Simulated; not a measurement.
# I2NC5H3, a composed functional: a self-consistent calculation at fixed positions

Program: an electronic-structure code (development build), plane waves with its own PAW datasets. The cell comes from a database entry, at a slightly scaled volume.

## Input

Lengths are in Å, energies in eV and positions fractional. Keys for the starting density, mixing and convergence are left out.

```yaml
crystal:
  lattice:
    - [-3.403431, 0.0, 3.099298]
    - [3.403431, 0.0, 3.099298]
    - [0.0, 8.509202, 3.099298]
  atoms:
    - { symbol: I, position: [0.02609, 0.02609, 0.65822] }
    - { symbol: I, position: [0.68431, 0.68431, 0.34178] }
    - { symbol: "N", position: [0.7865, 0.7865, 0.0] }
    - { symbol: C, position: [0.7396, 0.7396, 0.8684] }
    - { symbol: C, position: [0.608, 0.608, 0.1316] }
    - { symbol: C, position: [0.5213, 0.5213, 0.858] }
    - { symbol: C, position: [0.3793, 0.3793, 0.142] }
    - { symbol: H, position: [0.493913, 0.493913, 0.747531] }
    - { symbol: H, position: [0.241444, 0.241444, 0.252469] }
    - { symbol: C, position: [0.342, 0.342, 0.0] }
    - { symbol: H, position: [0.169305, 0.169305, 0.0] }
kpoints:
  mp_grid: { grid: [4, 4, 2], shift: [0.5, 0.5, 0.0] }
magnetization:
  spin_polarized: false
scf:
  occupations: { method: fermi_dirac }
  lower_state_search: "off"
hamiltonian:
  pseudopotentials: { kind: paw }
  xc: { exchange: slater, correlation: lda }
basis:
  ecutwfc: 420
```

## Result

- Free energy: -16345.2081 eV per cell, -1485.9280 eV per atom (its zero depends on the PAW datasets)
- Energy extrapolated to zero smearing: -16345.2081 eV per cell
- Valence electrons: 62
- k-points at the start of the run: 12
- Spin: not polarised

Electrons near each atom are the smooth valence density's integral over a sphere (radii in Å: I 1.40, N 1.02, C 1.06, H 0.66). The spheres may overlap, only waves up to 11 Å⁻¹ are summed, and the values aren't ionic charges.

| Atom | Electrons |
|---|---|
| I 1 | 15.14 |
| I 2 | 15.14 |
| N 3 | 5.53 |
| C 4 | 4.68 |
| C 5 | 4.68 |
| C 6 | 4.73 |
| C 7 | 4.73 |
| H 8 | 0.87 |
| H 9 | 0.87 |
| C 10 | 4.72 |
| H 11 | 0.87 |

Long-wave Fourier components of the smooth valence density, as its integral over the cell times exp(-iG·r), in electrons:

| h k l | d, Å | Re | Im |
|---|---|---|---|
| 0 0 1 | 8.509 | 1.89 | 0.00 |
| 0 1 0 | 4.425 | -1.26 | 12.9 |
| 0 1 1 | 4.425 | -1.26 | 12.9 |
| 1 0 0 | 4.425 | -1.26 | 12.9 |
| 1 0 1 | 4.425 | -1.26 | 12.9 |
| 0 0 2 | 4.255 | -5.83 | 0.00 |
| 0 1 2 | 3.565 | -15.6 | -15.5 |
| 0 1 -1 | 3.565 | -15.6 | -15.5 |
| 1 0 2 | 3.565 | -15.6 | -15.5 |
| 1 0 -1 | 3.565 | -15.6 | -15.5 |
| 1 -1 0 | 3.403 | 40.6 | 0.00 |
| 1 -1 1 | 3.160 | 1.48 | 0.00 |
| 1 -1 -1 | 3.160 | 1.48 | 0.00 |
| 1 1 1 | 3.099 | -8.23 | 23.6 |

This state isn't known to be the ground state.
